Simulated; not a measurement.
# TeO4, PBE: a self-consistent calculation at fixed positions

Program: an electronic-structure code (development build), plane waves with its own PAW datasets. The system is an isolated atom, molecule or cluster in a periodic box.

## Input

Lengths are in Å, energies in eV and positions fractional. Keys for the starting density, mixing and convergence are left out.

```yaml
crystal:
  lattice:
    - [13.971689, 0.0, 0.0]
    - [0.0, 13.971689, 0.0]
    - [0.0, 0.0, 13.971689]
  atoms:
    - { symbol: Te, position: [0.5, 0.5, 0.5] }
    - { symbol: O, position: [0.379740503, 0.463844126, 0.440243012] }
    - { symbol: O, position: [0.519215692, 0.384692079, 0.558020384] }
    - { symbol: O, position: [0.611303791, 0.55765396, 0.557797742] }
    - { symbol: O, position: [0.488019304, 0.62381758, 0.441489805] }
kpoints:
  mp_grid: { grid: [1, 1, 1], shift: [0.0, 0.0, 0.0] }
magnetization:
  spin_polarized: false
scf:
  occupations: { method: methfessel_paxton, width: 0.0182 }
  lower_state_search: "off"
hamiltonian:
  pseudopotentials: { kind: paw }
  xc: pbe
basis:
  ecutwfc: 420
```

## Result

- Free energy: -9237.2270 eV per cell, -1847.4454 eV per atom (its zero depends on the PAW datasets)
- Energy extrapolated to zero smearing: -9237.2270 eV per cell
- Valence electrons: 40
- k-points at the start of the run: 1
- Spin: not polarised

Electrons near each atom are the smooth valence density's integral over a sphere (radii in Å: Te 1.40, O 0.95). The spheres may overlap, only waves up to 11 Å⁻¹ are summed, and the values aren't ionic charges.

| Atom | Electrons |
|---|---|
| Te 1 | 14.87 |
| O 2 | 5.40 |
| O 3 | 5.51 |
| O 4 | 5.40 |
| O 5 | 5.40 |

Long-wave Fourier components of the smooth valence density, as its integral over the cell times exp(-iG·r), in electrons:

| h k l | d, Å | Re | Im |
|---|---|---|---|
| 0 0 1 | 13.972 | -37.5 | -0.08 |
| 0 1 0 | 13.972 | -35.3 | 1.00 |
| 1 0 0 | 13.972 | -36.0 | 0.01 |
| 0 1 1 | 9.880 | 34.9 | -0.84 |
| 0 1 -1 | 9.880 | 31.5 | -1.00 |
| 1 0 1 | 9.880 | 30.5 | -0.04 |
| 1 0 -1 | 9.880 | 37.2 | -0.02 |
| 1 1 0 | 9.880 | 30.0 | -0.69 |
| 1 -1 0 | 9.880 | 33.1 | 1.06 |
| 1 1 1 | 8.067 | -27.3 | 0.59 |
| 1 1 -1 | 8.067 | -29.4 | 0.70 |
| 1 -1 1 | 8.067 | -26.1 | -0.84 |
| 1 -1 -1 | 8.067 | -36.1 | -1.06 |
| 0 0 2 | 6.986 | 30.8 | 0.11 |

This state isn't known to be the ground state.
